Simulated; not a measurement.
# P4Tb8, PBE: a self-consistent calculation at fixed positions

Program: an electronic-structure code (development build), plane waves with its own PAW datasets. The cell is disordered. It was generated, and needn't be a real material.

## Input

Lengths are in Å, energies in eV and positions fractional. Keys for the starting density, mixing and convergence are left out.

```yaml
crystal:
  lattice:
    - [5.810684, -0.653088, 0.51772]
    - [-0.421216, 6.897407, -0.690414]
    - [0.400107, 0.78366, 6.947952]
  atoms:
    - { symbol: P, position: [0.056251, 0.696727, 0.135774] }
    - { symbol: P, position: [0.384788, 0.678114, 0.210416] }
    - { symbol: P, position: [0.755883, 0.488729, 0.672892] }
    - { symbol: P, position: [0.96817, 0.431883, 0.368837] }
    - { symbol: Tb, position: [0.740882, 0.796745, 0.400583] }
    - { symbol: Tb, position: [0.26489, 0.946139, 0.444997] }
    - { symbol: Tb, position: [0.944595, 0.838886, 0.818503] }
    - { symbol: Tb, position: [0.414968, 0.693796, 0.793449] }
    - { symbol: Tb, position: [0.120824, 0.277359, 0.915214] }
    - { symbol: Tb, position: [0.38269, 0.397377, 0.465519] }
    - { symbol: Tb, position: [0.583138, 0.027334, 0.062235] }
    - { symbol: Tb, position: [0.680084, 0.469415, 0.055632] }
kpoints:
  mp_grid: { grid: [3, 3, 3], shift: [0.0, 0.5, 0.5] }
magnetization:
  spin_polarized: false
scf:
  occupations: { method: fermi_dirac }
  lower_state_search: "off"
hamiltonian:
  pseudopotentials: { kind: paw }
  xc: pbe
basis:
  ecutwfc: 420
```

## Result

- Free energy: -82534.4998 eV per cell, -6877.8750 eV per atom (its zero depends on the PAW datasets)
- Energy extrapolated to zero smearing: -82531.8577 eV per cell
- Valence electrons: 172
- k-points at the start of the run: 14
- Spin: not polarised

Electrons near each atom are the smooth valence density's integral over a sphere (radii in Å: P 1.39, Tb 1.40). The spheres may overlap, only waves up to 11 Å⁻¹ are summed, and the values aren't ionic charges.

| Atom | Electrons |
|---|---|
| P 1 | 5.10 |
| P 2 | 5.25 |
| P 3 | 4.68 |
| P 4 | 4.51 |
| Tb 5 | 17.22 |
| Tb 6 | 17.14 |
| Tb 7 | 17.24 |
| Tb 8 | 17.22 |
| Tb 9 | 16.94 |
| Tb 10 | 17.16 |
| Tb 11 | 17.14 |
| Tb 12 | 17.30 |

Long-wave Fourier components of the smooth valence density, as its integral over the cell times exp(-iG·r), in electrons:

| h k l | d, Å | Re | Im |
|---|---|---|---|
| 0 0 1 | 6.939 | 10.6 | 2.27 |
| 0 1 0 | 6.828 | -3.50 | 24.9 |
| 1 0 0 | 5.722 | -17.9 | -1.10 |
| 0 1 1 | 4.950 | -10.2 | -15.5 |
| 1 -1 0 | 4.841 | 23.6 | -0.47 |
| 0 1 -1 | 4.787 | 3.99 | -9.50 |
| 1 0 1 | 4.741 | 17.4 | 34.0 |
| 1 -1 1 | 4.151 | -28.2 | 19.6 |
| 1 0 -1 | 4.147 | -5.61 | 4.95 |
| 1 1 0 | 4.038 | -6.97 | -5.38 |
| 1 -1 -1 | 3.811 | -4.88 | -1.69 |
| 1 1 1 | 3.680 | 1.74 | 8.10 |
| 0 0 2 | 3.469 | 27.4 | 33.2 |
| 0 2 0 | 3.414 | -0.17 | 34.1 |

This state isn't known to be the ground state.
